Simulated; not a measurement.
# O8Ti4V2, PBE +U: a self-consistent calculation at fixed positions

Program: an electronic-structure code (development build), plane waves with its own PAW datasets. The cell is a known structure type with other elements put in, at an estimated volume. It was generated, and needn't be a real material.

## Input

Lengths are in Å, energies in eV and positions fractional. Keys for the starting density, mixing and convergence are left out.

```yaml
crystal:
  lattice:
    - [0.0, 4.20677408, 4.20677408]
    - [4.20677408, 0.0, 4.20677408]
    - [4.20677408, 4.20677408, 0.0]
  atoms:
    - { symbol: O, position: [0.375, 0.375, 0.375] }
    - { symbol: O, position: [0.375, 0.875, 0.875] }
    - { symbol: O, position: [0.375, 0.375, 0.875] }
    - { symbol: O, position: [0.875, 0.375, 0.875] }
    - { symbol: O, position: [0.875, 0.375, 0.375] }
    - { symbol: O, position: [0.875, 0.875, 0.875] }
    - { symbol: O, position: [0.375, 0.875, 0.375] }
    - { symbol: O, position: [0.875, 0.875, 0.375] }
    - { symbol: Ti, position: [0.625, 0.625, 0.625] }
    - { symbol: Ti, position: [0.125, 0.625, 0.625] }
    - { symbol: Ti, position: [0.625, 0.625, 0.125] }
    - { symbol: Ti, position: [0.625, 0.125, 0.625] }
    - { symbol: V, position: [0.0, 0.0, 0.0] }
    - { symbol: V, position: [0.25, 0.25, 0.25] }
kpoints:
  mp_grid: { grid: [4, 4, 4], shift: [0.0, 0.0, 0.0] }
magnetization:
  spin_polarized: true
scf:
  occupations: { method: fermi_dirac, width: 0.0296 }
hamiltonian:
  pseudopotentials: { kind: paw }
  xc: pbe
  hubbard:
    projectors: all-electron-ortho-atomic
    sites: [{ species: Ti, l: d, u_eff: 3.3 }, { species: V, l: d, u_eff: 3.7 }]
basis:
  ecutwfc: 420
```

## Result

- Free energy: -20362.0575 eV per cell, -1454.4327 eV per atom (its zero depends on the PAW datasets)
- Energy extrapolated to zero smearing: -20362.0575 eV per cell
- Valence electrons: 122
- k-points at the start of the run: 36 (the crystal's symmetry wasn't imposed)
- Spin: collinear
- Total spin moment of the cell: about 4.0 μB

Electrons near each atom are the smooth valence density's integral over a sphere (radii in Å: O 0.95, Ti 1.40, V 1.40). The spheres may overlap, only waves up to 11 Å⁻¹ are summed, and the values aren't ionic charges. The spin moments are the program's own, from other spheres that don't overlap.

| Atom | Electrons | Spin moment, μB |
|---|---|---|
| O 1 | 5.85 | -0.01 |
| O 2 | 5.84 | -0.01 |
| O 3 | 5.85 | 0.01 |
| O 4 | 5.84 | 0.00 |
| O 5 | 5.84 | -0.01 |
| O 6 | 5.85 | -0.01 |
| O 7 | 5.84 | 0.00 |
| O 8 | 5.85 | 0.01 |
| Ti 9 | 11.31 | -0.75 |
| Ti 10 | 11.43 | -1.07 |
| Ti 11 | 11.32 | 0.82 |
| Ti 12 | 11.44 | 1.13 |
| V 13 | 13.65 | 1.38 |
| V 14 | 13.65 | 1.38 |

Long-wave Fourier components of the smooth valence density, as its integral over the cell times exp(-iG·r), in electrons:

| h k l | d, Å | Re | Im |
|---|---|---|---|
| 0 0 1 | 4.858 | -3.04 | 3.04 |
| 0 1 0 | 4.858 | -2.94 | 2.94 |
| 1 0 0 | 4.858 | -2.94 | 2.94 |
| 1 1 1 | 4.858 | -3.05 | -3.05 |
| 1 0 1 | 4.207 | 0.00 | 0.04 |
| 1 1 0 | 4.207 | 0.00 | 0.07 |
| 0 1 -1 | 2.975 | 16.7 | 0.00 |
| 1 0 -1 | 2.975 | 16.5 | 0.00 |
| 1 1 2 | 2.975 | 16.7 | 0.00 |
| 1 2 1 | 2.975 | 16.5 | 0.00 |
| 1 -1 0 | 2.975 | 16.2 | 0.00 |
| 2 1 1 | 2.975 | 16.7 | 0.00 |
| 0 1 2 | 2.537 | 16.2 | 16.2 |
| 0 2 1 | 2.537 | 16.4 | 16.4 |

This state isn't known to be the ground state.
